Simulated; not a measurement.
# Cu2N2, PBE: a self-consistent calculation at fixed positions

Program: an electronic-structure code (development build), plane waves with its own PAW datasets. The cell is a known structure type with other elements put in, at an estimated volume. It was generated, and needn't be a real material.

## Input

Lengths are in Å, energies in eV and positions fractional. Keys for the starting density, mixing and convergence are left out.

```yaml
crystal:
  lattice:
    - [4.03681217, 2.01840608, 2.01840608]
    - [2.01840608, 4.03681217, 2.01840608]
    - [2.01840608, 2.01840608, 4.03681217]
  atoms:
    - { symbol: Cu, position: [0.0, 0.0, 0.0], spin: 2.0 }
    - { symbol: Cu, position: [0.5, 0.5, 0.5], spin: 2.0 }
    - { symbol: "N", position: [0.25, 0.25, 0.25] }
    - { symbol: "N", position: [0.75, 0.75, 0.75] }
kpoints:
  mp_grid: { grid: [7, 7, 7], shift: [0.0, 0.0, 0.0] }
magnetization:
  spin_polarized: true
scf:
  occupations: { method: fermi_dirac }
hamiltonian:
  pseudopotentials: { kind: paw }
  xc: pbe
basis:
  ecutwfc: 420
```

## Result

- Free energy: -14013.9680 eV per cell, -3503.4920 eV per atom (its zero depends on the PAW datasets)
- Energy extrapolated to zero smearing: -14013.9342 eV per cell
- Valence electrons: 48
- k-points at the start of the run: 44
- Spin: collinear, with every site's spin moment under 0.01 μB

Electrons near each atom are the smooth valence density's integral over a sphere (radii in Å: Cu 1.40, N 1.02). The spheres may overlap, only waves up to 11 Å⁻¹ are summed, and the values aren't ionic charges.

| Atom | Electrons |
|---|---|
| Cu 1 | 19.34 |
| Cu 2 | 19.34 |
| N 3 | 4.87 |
| N 4 | 4.87 |

Long-wave Fourier components of the smooth valence density, as its integral over the cell times exp(-iG·r), in electrons:

| h k l | d, Å | Re | Im |
|---|---|---|---|
| 1 0 1 | 2.331 | 20.1 | 0.00 |
| 1 1 0 | 2.331 | 20.1 | 0.00 |
| 0 1 1 | 2.331 | 20.1 | 0.00 |
| 2 2 2 | 2.331 | 20.1 | 0.00 |
| 1 1 2 | 2.018 | 27.0 | 0.00 |
| 2 1 1 | 2.018 | 27.0 | 0.00 |
| 1 2 1 | 2.018 | 27.0 | 0.00 |
| 0 1 -1 | 1.427 | 17.9 | 0.00 |
| 1 0 -1 | 1.427 | 17.9 | 0.00 |
| 1 -1 0 | 1.427 | 17.9 | 0.00 |
| 3 2 3 | 1.427 | 17.9 | 0.00 |
| 2 3 3 | 1.427 | 17.9 | 0.00 |
| 3 3 2 | 1.427 | 17.9 | 0.00 |
| 0 0 2 | 1.217 | 11.8 | 0.00 |

This state isn't known to be the ground state.
